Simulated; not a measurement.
# Rh3CeSi, PBE0: a self-consistent calculation at fixed positions

Program: an electronic-structure code (development build), plane waves with its own PAW datasets. The cell is a known structure type with other elements put in, at an estimated volume. It was generated, and needn't be a real material.

## Input

Lengths are in Å, energies in eV and positions fractional. Keys for the starting density, mixing and convergence are left out.

```yaml
crystal:
  lattice:
    - [4.35835269, 0.0, 0.0]
    - [0.0, 4.35835269, 0.0]
    - [0.0, 0.0, 4.35835269]
  atoms:
    - { symbol: Rh, position: [0.0, 0.5, 0.5], spin: 1.0 }
    - { symbol: Rh, position: [0.5, 0.0, 0.5], spin: 1.0 }
    - { symbol: Rh, position: [0.5, 0.5, 0.0], spin: 1.0 }
    - { symbol: Ce, position: [0.0, 0.0, 0.0], spin: 1.0 }
    - { symbol: Si, position: [0.5, 0.5, 0.5] }
kpoints:
  mp_grid: { grid: [4, 4, 4], shift: [0, 0, 0] }
magnetization:
  spin_polarized: true
scf:
  occupations: { method: fermi_dirac }
hamiltonian:
  pseudopotentials: { kind: paw }
  xc: pbe0
basis:
  ecutwfc: 420
```

## Result

- Free energy: -26430.9777 eV per cell, -5286.1955 eV per atom (its zero depends on the PAW datasets)
- Energy extrapolated to zero smearing: -26430.9743 eV per cell
- Valence electrons: 67
- k-points at the start of the run: 10
- Spin: collinear
- Total spin moment of the cell: about 1.0 μB

Electrons near each atom are the smooth valence density's integral over a sphere (radii in Å: Rh 1.40, Ce 1.40, Si 1.40). The spheres may overlap, only waves up to 11 Å⁻¹ are summed, and the values aren't ionic charges. The spin moments are the program's own, from other spheres that don't overlap.

| Atom | Electrons | Spin moment, μB |
|---|---|---|
| Rh 1 | 16.64 | -0.01 |
| Rh 2 | 16.64 | 0.00 |
| Rh 3 | 16.64 | -0.01 |
| Ce 4 | 9.30 | 0.99 |
| Si 5 | 5.35 | 0.00 |

Long-wave Fourier components of the smooth valence density, as its integral over the cell times exp(-iG·r), in electrons:

| h k l | d, Å | Re | Im |
|---|---|---|---|
| 0 0 1 | 4.358 | -8.43 | 0.00 |
| 0 1 0 | 4.358 | -8.43 | 0.00 |
| 1 0 0 | 4.358 | -8.43 | 0.00 |
| 0 1 1 | 3.082 | -5.12 | 0.00 |
| 0 1 -1 | 3.082 | -5.12 | 0.00 |
| 1 0 1 | 3.082 | -5.13 | 0.00 |
| 1 0 -1 | 3.082 | -5.13 | 0.00 |
| 1 1 0 | 3.082 | -5.12 | 0.00 |
| 1 -1 0 | 3.082 | -5.12 | 0.00 |
| 1 1 1 | 2.516 | 29.8 | 0.00 |
| 1 1 -1 | 2.516 | 29.8 | 0.00 |
| 1 -1 1 | 2.516 | 29.8 | 0.00 |
| 1 -1 -1 | 2.516 | 29.8 | 0.00 |
| 0 0 2 | 2.179 | 25.1 | 0.00 |

A later search on this cell and these settings reached a lower state, so the state above isn't the ground state. A hybrid can settle in a wrong state on a partly filled d or f shell, so these values are doubtful.
